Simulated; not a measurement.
# As2K6, HSE06: a self-consistent calculation at fixed positions

Program: an electronic-structure code (development build), plane waves with its own PAW datasets. The cell is strained, with displaced atoms. It was generated, and needn't be a real material.

## Input

Lengths are in Å, energies in eV and positions fractional. Keys for the starting density, mixing and convergence are left out.

```yaml
crystal:
  lattice:
    - [5.790717, 0.202944, 0.065621]
    - [-2.719604, 4.716098, -0.019087]
    - [0.116011, 0.028015, 9.877094]
  atoms:
    - { symbol: As, position: [0.348435, 0.656996, 0.238136] }
    - { symbol: As, position: [0.710301, 0.353863, 0.741] }
    - { symbol: K, position: [0.028538, 0.023684, 0.24962] }
    - { symbol: K, position: [0.000714, 0.033224, 0.766399] }
    - { symbol: K, position: [0.350235, 0.710347, 0.574392] }
    - { symbol: K, position: [0.618976, 0.332479, 0.093739] }
    - { symbol: K, position: [0.330406, 0.649463, 0.907455] }
    - { symbol: K, position: [0.659501, 0.304606, 0.421213] }
kpoints:
  mp_grid: { grid: [2, 3, 1], shift: [0, 0, 0] }
magnetization:
  spin_polarized: false
scf:
  occupations: { method: cold, width: 0.0268 }
hamiltonian:
  pseudopotentials: { kind: paw }
  xc: hse06
basis:
  ecutwfc: 420
```

## Result

The hybrid ran on the mesh above. Its free energy and density were then corrected to a 4×4×2 mesh, by adding the change that a PBE run showed between the two meshes.

- Free energy: -18948.8143 eV per cell, -2368.6018 eV per atom (its zero depends on the PAW datasets)
- Valence electrons: 84
- k-points at the start of the run: 4
- Spin: not polarised

Electrons near each atom are the smooth valence density's integral over a sphere (radii in Å: As 1.40, K 1.40). The spheres may overlap, only waves up to 11 Å⁻¹ are summed, and the values aren't ionic charges.

| Atom | Electrons |
|---|---|
| As 1 | 13.97 |
| As 2 | 13.96 |
| K 3 | 7.89 |
| K 4 | 7.89 |
| K 5 | 7.86 |
| K 6 | 7.87 |
| K 7 | 7.86 |
| K 8 | 7.87 |

Long-wave Fourier components of the smooth valence density, as its integral over the cell times exp(-iG·r), in electrons:

| h k l | d, Å | Re | Im |
|---|---|---|---|
| 0 0 1 | 9.875 | 0.26 | -0.28 |
| 1 0 0 | 5.117 | -13.6 | -0.33 |
| 0 0 2 | 4.938 | -26.6 | -1.89 |
| 0 1 0 | 4.808 | -13.1 | -2.11 |
| 1 -1 0 | 4.804 | -12.3 | 2.52 |
| 1 0 1 | 4.586 | -12.8 | 2.49 |
| 1 0 -1 | 4.502 | 13.2 | -7.82 |
| 1 -1 1 | 4.349 | 12.9 | -2.80 |
| 0 1 1 | 4.331 | 6.95 | -0.17 |
| 0 1 -1 | 4.316 | -10.8 | 1.43 |
| 1 -1 -1 | 4.292 | -3.99 | 5.30 |
| 1 0 2 | 3.594 | -8.37 | 2.68 |
| 1 0 -2 | 3.514 | -8.89 | -5.13 |
| 1 -1 2 | 3.472 | -8.20 | -0.96 |

This state isn't known to be the ground state.
